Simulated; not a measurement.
# O7Be4Te, PBE: a self-consistent calculation at fixed positions

Program: an electronic-structure code (development build), plane waves with its own PAW datasets. The cell matches entry 2106455 of the Crystallography Open Database, at 1.026 times its volume per atom.

## Input

Lengths are in Å, energies in eV and positions fractional. Keys for the starting density, mixing and convergence are left out.

```yaml
crystal:
  lattice:
    - [0.0, 3.820754, 3.820754]
    - [3.820754, 0.0, 3.820754]
    - [3.820754, 3.820754, 0.0]
  atoms:
    - { symbol: O, position: [0.75, 0.75, 0.75] }
    - { symbol: O, position: [0.7468, 0.2532, 0.2532] }
    - { symbol: O, position: [0.7468, 0.2532, 0.7468] }
    - { symbol: O, position: [0.2532, 0.7468, 0.7468] }
    - { symbol: O, position: [0.2532, 0.7468, 0.2532] }
    - { symbol: O, position: [0.7468, 0.7468, 0.2532] }
    - { symbol: O, position: [0.2532, 0.2532, 0.7468] }
    - { symbol: Be, position: [0.627, 0.627, 0.627] }
    - { symbol: Be, position: [0.119, 0.627, 0.627] }
    - { symbol: Be, position: [0.627, 0.627, 0.119] }
    - { symbol: Be, position: [0.627, 0.119, 0.627] }
    - { symbol: Te, position: [0.0, 0.0, 0.0] }
kpoints:
  mp_grid: { grid: [4, 4, 4], shift: [0.0, 0.0, 0.0] }
magnetization:
  spin_polarized: false
scf:
  occupations: { method: fermi_dirac }
  lower_state_search: "off"
hamiltonian:
  pseudopotentials: { kind: paw }
  xc: pbe
basis:
  ecutwfc: 420
```

## Result

- Free energy: -11331.4134 eV per cell, -944.2845 eV per atom (its zero depends on the PAW datasets)
- Energy extrapolated to zero smearing: -11331.4134 eV per cell
- Valence electrons: 66
- k-points at the start of the run: 8
- Spin: not polarised

Electrons near each atom are the smooth valence density's integral over a sphere (radii in Å: O 0.95, Be 1.31, Te 1.40). The spheres may overlap, only waves up to 11 Å⁻¹ are summed, and the values aren't ionic charges.

| Atom | Electrons |
|---|---|
| O 1 | 5.96 |
| O 2 | 5.86 |
| O 3 | 5.86 |
| O 4 | 5.86 |
| O 5 | 5.86 |
| O 6 | 5.86 |
| O 7 | 5.86 |
| Be 8 | 4.37 |
| Be 9 | 4.37 |
| Be 10 | 4.37 |
| Be 11 | 4.37 |
| Te 12 | 15.19 |

Long-wave Fourier components of the smooth valence density, as the integral over the cell of the density times exp(-iG·r), in electrons:

| h k l | d, Å | Re | Im |
|---|---|---|---|
| 0 1 0 | 4.412 | 9.72 | 6.73 |
| 1 0 0 | 4.412 | 9.72 | 6.73 |
| 1 1 1 | 4.412 | 9.72 | -6.73 |
| 0 0 1 | 4.412 | 9.72 | 6.73 |
| 0 1 1 | 3.821 | 15.6 | 0.00 |
| 1 0 1 | 3.821 | 15.6 | 0.00 |
| 1 1 0 | 3.821 | 15.6 | 0.00 |
| 1 1 2 | 2.702 | 4.08 | 0.00 |
| 1 2 1 | 2.702 | 4.08 | 0.00 |
| 1 -1 0 | 2.702 | 4.08 | 0.00 |
| 2 1 1 | 2.702 | 4.08 | 0.00 |
| 0 1 -1 | 2.702 | 4.08 | 0.00 |
| 1 0 -1 | 2.702 | 4.08 | 0.00 |
| 2 2 1 | 2.304 | 7.69 | 3.44 |

This state isn't known to be the ground state.
